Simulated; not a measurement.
# Si2S2Zr2, PBE: a self-consistent calculation at fixed positions

Program: an electronic-structure code (development build), plane waves with its own PAW datasets. The cell is strained, with displaced atoms. It was generated, and needn't be a real material.

## Input

Lengths are in Å, energies in eV and positions fractional. Keys for the starting density, mixing and convergence are left out.

```yaml
crystal:
  lattice:
    - [3.518703, 0.034437, -0.089115]
    - [0.034437, 3.686132, -0.131248]
    - [-0.20258, -0.298359, 8.314338]
  atoms:
    - { symbol: Si, position: [0.02485, 0.938562, 0.003865] }
    - { symbol: Si, position: [0.454518, 0.528154, 0.005883] }
    - { symbol: S, position: [0.014644, 0.505689, 0.634217] }
    - { symbol: S, position: [0.531348, 0.991573, 0.373129] }
    - { symbol: Zr, position: [0.007669, 0.433985, 0.28364] }
    - { symbol: Zr, position: [0.529457, 0.943219, 0.723844] }
kpoints:
  mp_grid: { grid: [5, 5, 2], shift: [0.0, 0.0, 0.5] }
magnetization:
  spin_polarized: false
scf:
  occupations: { method: fermi_dirac }
  lower_state_search: "off"
hamiltonian:
  pseudopotentials: { kind: paw }
  xc: pbe
basis:
  ecutwfc: 420
```

## Result

- Free energy: -11449.2542 eV per cell, -1908.2090 eV per atom (its zero depends on the PAW datasets)
- Energy extrapolated to zero smearing: -11449.2181 eV per cell
- Valence electrons: 44
- k-points at the start of the run: 25
- Spin: not polarised

Electrons near each atom are the smooth valence density's integral over a sphere (radii in Å: Si 1.40, S 1.32, Zr 1.40). The spheres may overlap, only waves up to 11 Å⁻¹ are summed, and the values aren't ionic charges.

| Atom | Electrons |
|---|---|
| Si 1 | 3.62 |
| Si 2 | 3.58 |
| S 3 | 5.53 |
| S 4 | 5.49 |
| Zr 5 | 10.02 |
| Zr 6 | 10.06 |

Long-wave Fourier components of the smooth valence density, as its integral over the cell times exp(-iG·r), in electrons:

| h k l | d, Å | Re | Im |
|---|---|---|---|
| 0 0 1 | 8.291 | -4.49 | 0.06 |
| 0 0 2 | 4.146 | -11.2 | 0.46 |
| 0 1 0 | 3.679 | 0.06 | 0.91 |
| 1 0 0 | 3.515 | 0.21 | 0.59 |
| 0 1 -1 | 3.454 | 5.15 | -6.82 |
| 1 0 -1 | 3.294 | 0.67 | 7.25 |
| 0 1 1 | 3.278 | -4.75 | 8.12 |
| 1 0 1 | 3.181 | -1.05 | -8.93 |
| 0 1 -2 | 2.853 | -1.69 | -0.44 |
| 0 0 3 | 2.764 | 10.6 | -0.79 |
| 1 0 -2 | 2.748 | 0.23 | -0.45 |
| 0 1 2 | 2.660 | 1.34 | 1.45 |
| 1 0 2 | 2.619 | -0.30 | -1.38 |
| 1 1 0 | 2.563 | -11.7 | -1.82 |

This state isn't known to be the ground state.
